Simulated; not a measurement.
# N2Fe2, PBE: a self-consistent calculation at fixed positions

Program: an electronic-structure code (development build), plane waves with its own PAW datasets. The cell matches entry 1524693 of the Crystallography Open Database, at 1.022 times its volume per atom.

## Input

Lengths are in Å, energies in eV and positions fractional. Keys for the starting density, mixing and convergence are left out.

```yaml
crystal:
  lattice:
    - [1.388457, 2.404876, 0.0]
    - [-1.388457, 2.404876, 0.0]
    - [0.0, 0.0, 4.459984]
  atoms:
    - { symbol: "N", position: [0.3333, 0.3334, 0.25] }
    - { symbol: "N", position: [0.6666, 0.6667, 0.75] }
    - { symbol: Fe, position: [0.0, 0.0, 0.0] }
    - { symbol: Fe, position: [0.0, 0.0, 0.5] }
kpoints:
  mp_grid: { grid: [7, 7, 4], shift: [0.0, 0.0, 0.5] }
magnetization:
  spin_polarized: false
scf:
  occupations: { method: fermi_dirac }
  lower_state_search: "off"
hamiltonian:
  pseudopotentials: { kind: paw }
  xc: pbe
basis:
  ecutwfc: 420
```

## Result

- Free energy: -9728.0398 eV per cell, -2432.0099 eV per atom (its zero depends on the PAW datasets)
- Energy extrapolated to zero smearing: -9727.9601 eV per cell
- Valence electrons: 42
- k-points at the start of the run: 32
- Spin: not polarised

Electrons near each atom are the smooth valence density's integral over a sphere (radii in Å: N 1.02, Fe 1.40). The spheres may overlap, only waves up to 11 Å⁻¹ are summed, and the values aren't ionic charges.

| Atom | Electrons |
|---|---|
| N 1 | 5.13 |
| N 2 | 5.13 |
| Fe 3 | 17.46 |
| Fe 4 | 17.46 |

Long-wave Fourier components of the smooth valence density, as the integral over the cell of the density times exp(-iG·r), in electrons:

| h k l | d, Å | Re | Im |
|---|---|---|---|
| 0 1 0 | 2.405 | 17.0 | 0.00 |
| 1 0 0 | 2.405 | 17.0 | 0.00 |
| 1 1 0 | 2.405 | 17.0 | 0.00 |
| 0 0 2 | 2.230 | 13.7 | 0.00 |
| 0 1 1 | 2.117 | -3.90 | 0.00 |
| 0 1 -1 | 2.117 | 3.90 | 0.00 |
| 1 0 1 | 2.117 | -3.90 | 0.00 |
| 1 0 -1 | 2.117 | 3.90 | 0.00 |
| 1 1 1 | 2.117 | 3.90 | 0.00 |
| 1 1 -1 | 2.117 | -3.90 | 0.00 |
| 0 1 2 | 1.635 | 14.7 | 0.00 |
| 0 1 -2 | 1.635 | 14.7 | 0.00 |
| 1 0 2 | 1.635 | 14.7 | 0.00 |
| 1 0 -2 | 1.635 | 14.7 | 0.00 |

This state isn't known to be the ground state. Spin polarisation was switched off, and a magnetic state may lie much lower.
